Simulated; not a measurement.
# O2S2La2Cu2, r2SCAN: a self-consistent calculation at fixed positions

Program: an electronic-structure code (development build), plane waves with its own PAW datasets. The cell is strained, with displaced atoms. It was generated, and needn't be a real material.

## Input

Lengths are in Å, energies in eV and positions fractional. Keys for the starting density, mixing and convergence are left out.

```yaml
crystal:
  lattice:
    - [3.894107, -0.042828, 0.027261]
    - [-0.042828, 3.841947, -0.114278]
    - [0.058102, -0.243567, 8.278688]
  atoms:
    - { symbol: O, position: [0.234737, 0.668989, 0.99717] }
    - { symbol: O, position: [0.706997, 0.338504, 0.99498] }
    - { symbol: S, position: [0.297036, 0.284276, 0.697375] }
    - { symbol: S, position: [0.720089, 0.707483, 0.365916] }
    - { symbol: La, position: [0.21795, 0.26274, 0.162659] }
    - { symbol: La, position: [0.744303, 0.734137, 0.833607] }
    - { symbol: Cu, position: [0.260891, 0.776739, 0.509839] }
    - { symbol: Cu, position: [0.691828, 0.251099, 0.505532] }
kpoints:
  mp_grid: { grid: [5, 5, 2], shift: [0.0, 0.0, 0.0] }
magnetization:
  spin_polarized: false
scf:
  occupations: { method: gaussian, width: 0.1713 }
  lower_state_search: "off"
hamiltonian:
  pseudopotentials: { kind: paw }
  xc: r2scan
basis:
  ecutwfc: 500
```

## Result

- Free energy: -28750.4865 eV per cell, -3593.8108 eV per atom (its zero depends on the PAW datasets)
- Energy extrapolated to zero smearing: -28750.4865 eV per cell
- Valence electrons: 84
- k-points at the start of the run: 26
- Spin: not polarised

Electrons near each atom are the smooth valence density's integral over a sphere (radii in Å: O 0.95, S 1.32, La 1.40, Cu 1.40). The spheres may overlap, only waves up to 11 Å⁻¹ are summed, and the values aren't ionic charges.

| Atom | Electrons |
|---|---|
| O 1 | 5.78 |
| O 2 | 5.80 |
| S 3 | 5.62 |
| S 4 | 5.70 |
| La 5 | 8.34 |
| La 6 | 8.50 |
| Cu 7 | 18.89 |
| Cu 8 | 19.05 |

Long-wave Fourier components of the smooth valence density, as the integral over the cell of the density times exp(-iG·r), in electrons:

| h k l | d, Å | Re | Im |
|---|---|---|---|
| 0 0 1 | 8.267 | -20.4 | 3.30 |
| 0 0 2 | 4.134 | 33.7 | -1.24 |
| 1 0 0 | 3.893 | -8.60 | -0.97 |
| 0 1 0 | 3.836 | -5.51 | -0.14 |
| 0 1 -1 | 3.561 | -3.57 | -0.75 |
| 1 0 1 | 3.540 | 4.11 | -2.18 |
| 1 0 -1 | 3.505 | 9.80 | 1.47 |
| 0 1 1 | 3.404 | -10.6 | -0.80 |
| 0 1 -2 | 2.898 | 8.31 | 2.17 |
| 1 0 2 | 2.853 | -17.7 | -0.01 |
| 1 0 -2 | 2.816 | 4.46 | 0.67 |
| 1 -1 0 | 2.762 | -22.6 | -7.63 |
| 0 0 3 | 2.756 | -22.3 | 1.80 |
| 0 1 2 | 2.733 | -9.93 | 0.35 |

This state isn't known to be the ground state.
